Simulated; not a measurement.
# Hg2Pt2Cs2Se6, a composed functional: a self-consistent calculation at fixed positions

Program: an electronic-structure code (development build), plane waves with its own PAW datasets. The cell is a known structure type with other elements put in, then strained and with its atoms displaced. It was generated, and needn't be a real material.

## Input

Lengths are in Å, energies in eV and positions fractional. Keys for the starting density, mixing and convergence are left out.

```yaml
crystal:
  lattice:
    - [4.251517, -0.005445, -0.051131]
    - [2.135575, -7.751401, 0.003345]
    - [0.132351, 0.041504, -10.918425]
  atoms:
    - { symbol: Hg, position: [0.456389, 0.088792, 0.75038] }
    - { symbol: Hg, position: [0.557805, 0.905428, 0.250114] }
    - { symbol: Pt, position: [0.985887, 0.011339, 0.002385] }
    - { symbol: Pt, position: [0.99458, 0.991051, 0.498508] }
    - { symbol: Cs, position: [0.744993, 0.507543, 0.74793] }
    - { symbol: Cs, position: [0.242839, 0.48212, 0.244693] }
    - { symbol: Se, position: [0.34797, 0.236312, 0.949224] }
    - { symbol: Se, position: [0.629609, 0.751972, 0.44852] }
    - { symbol: Se, position: [0.629562, 0.745301, 0.050218] }
    - { symbol: Se, position: [0.383639, 0.236774, 0.542186] }
    - { symbol: Se, position: [0.053943, 0.884277, 0.764367] }
    - { symbol: Se, position: [0.93087, 0.119802, 0.243994] }
kpoints:
  mp_grid: { grid: [5, 3, 2], shift: [0.5, 0.0, 0.5] }
magnetization:
  spin_polarized: false
scf:
  occupations: { method: fermi_dirac }
  lower_state_search: "off"
hamiltonian:
  pseudopotentials: { kind: paw }
  xc: { exchange: { rpw86: 0.8, slater: 0.2 }, correlation: lda }
basis:
  ecutwfc: 420
```

## Result

- Free energy: -97521.4058 eV per cell, -8126.7838 eV per atom (its zero depends on the PAW datasets)
- Energy extrapolated to zero smearing: -97521.2785 eV per cell
- Valence electrons: 190
- k-points at the start of the run: 15
- Spin: not polarised

Electrons near each atom are the smooth valence density's integral over a sphere (radii in Å: Hg 1.40, Pt 1.40, Cs 1.40, Se 1.40). The spheres may overlap, only waves up to 11 Å⁻¹ are summed, and the values aren't ionic charges.

| Atom | Electrons |
|---|---|
| Hg 1 | 18.78 |
| Hg 2 | 18.75 |
| Pt 3 | 16.60 |
| Pt 4 | 16.55 |
| Cs 5 | 6.69 |
| Cs 6 | 6.70 |
| Se 7 | 14.97 |
| Se 8 | 14.95 |
| Se 9 | 14.91 |
| Se 10 | 14.89 |
| Se 11 | 14.98 |
| Se 12 | 14.97 |

Long-wave Fourier components of the smooth valence density, as its integral over the cell times exp(-iG·r), in electrons:

| h k l | d, Å | Re | Im |
|---|---|---|---|
| 0 0 1 | 10.916 | 1.98 | -1.30 |
| 0 1 0 | 7.748 | 73.7 | -0.32 |
| 0 1 -1 | 6.341 | -15.4 | -2.23 |
| 0 1 1 | 6.296 | 16.7 | -0.34 |
| 0 0 2 | 5.458 | 2.23 | 2.24 |
| 0 1 -2 | 4.478 | -4.53 | -2.60 |
| 0 1 2 | 4.446 | -7.17 | 1.22 |
| 1 1 0 | 4.102 | -18.2 | 0.54 |
| 1 0 0 | 4.096 | -12.7 | 3.69 |
| 0 2 0 | 3.874 | -0.73 | -4.09 |
| 1 0 1 | 3.868 | 24.4 | -1.26 |
| 1 1 1 | 3.867 | -16.6 | -3.06 |
| 1 1 -1 | 3.813 | 17.3 | -3.17 |
| 1 0 -1 | 3.804 | -17.3 | -1.33 |

This state isn't known to be the ground state.
